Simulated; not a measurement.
# F6Rb2Co, a composed functional: a self-consistent calculation at fixed positions

Program: an electronic-structure code (development build), plane waves with its own PAW datasets. The cell is a slab in vacuum. It was generated, and needn't be a real material.

## Input

Lengths are in Å, energies in eV and positions fractional. Keys for the starting density, mixing and convergence are left out.

```yaml
crystal:
  lattice:
    - [6.095545, 0.0, 0.0]
    - [0.011875, -6.2339, 0.0]
    - [0.0, 0.0, 20.78008545]
  atoms:
    - { symbol: F, position: [0.410812, 0.991089, 0.48330114] }
    - { symbol: F, position: [0.428556, 0.568105, 0.50044435] }
    - { symbol: F, position: [0.066189, 0.564921, 0.48762031] }
    - { symbol: F, position: [0.993869, 0.97088, 0.47792957] }
    - { symbol: F, position: [0.226549, 0.739501, 0.577331] }
    - { symbol: F, position: [0.253919, 0.788967, 0.40904548] }
    - { symbol: Rb, position: [0.731009, 0.765989, 0.59025058] }
    - { symbol: Rb, position: [0.235691, 0.261434, 0.59095452] }
    - { symbol: Co, position: [0.208764, 0.802453, 0.50813217], spin: -0.35 }
kpoints:
  mp_grid: { grid: [3, 3, 1], shift: [0.5, 0.0, 0.0] }
magnetization:
  spin_polarized: true
scf:
  occupations: { method: fermi_dirac }
  lower_state_search: "off"
hamiltonian:
  pseudopotentials: { kind: paw }
  xc: { exchange: slater, correlation: pbe }
efield:
  axis: 3
  dipole_correction: true
basis:
  ecutwfc: 420
```

## Result

- Free energy: -15991.2915 eV per cell, -1776.8102 eV per atom (its zero depends on the PAW datasets)
- Valence electrons: 77
- Spin: collinear
- Total spin moment of the cell: about -1.1 μB

Electrons near each atom are the smooth valence density's integral over a sphere (radii in Å: F 0.96, Rb 1.40, Co 1.39). The spheres may overlap, only waves up to 11 Å⁻¹ are summed, and the values aren't ionic charges. The spin moments are the program's own, from other spheres that don't overlap.

| Atom | Electrons | Spin moment, μB |
|---|---|---|
| F 1 | 6.60 | -0.10 |
| F 2 | 6.57 | 0.01 |
| F 3 | 6.62 | -0.05 |
| F 4 | 6.59 | -0.02 |
| F 5 | 6.98 | -0.05 |
| F 6 | 6.44 | -0.28 |
| Rb 7 | 7.42 | 0.00 |
| Rb 8 | 7.42 | 0.00 |
| Co 9 | 19.75 | -0.58 |

Long-wave Fourier components of the smooth valence density, as its integral over the cell times exp(-iG·r), in electrons:

| h k l | d, Å | Re | Im |
|---|---|---|---|
| 0 0 1 | 20.780 | -71.5 | 7.20 |
| 0 0 2 | 10.390 | 57.1 | -11.2 |
| 0 0 3 | 6.927 | -39.4 | 10.6 |
| 0 1 0 | 6.234 | 7.30 | 34.8 |
| 1 0 0 | 6.096 | 5.60 | -37.0 |
| 0 1 1 | 5.971 | -6.92 | -34.6 |
| 0 1 -1 | 5.971 | -6.93 | -30.9 |
| 1 0 1 | 5.849 | -5.62 | 34.7 |
| 1 0 -1 | 5.849 | -5.28 | 35.1 |
| 0 1 2 | 5.346 | 6.30 | 30.5 |
| 0 1 -2 | 5.346 | 5.53 | 23.9 |
| 1 0 2 | 5.258 | 4.98 | -28.8 |
| 1 0 -2 | 5.258 | 5.04 | -29.6 |
| 0 0 4 | 5.195 | 23.7 | -6.28 |

This state isn't known to be the ground state.
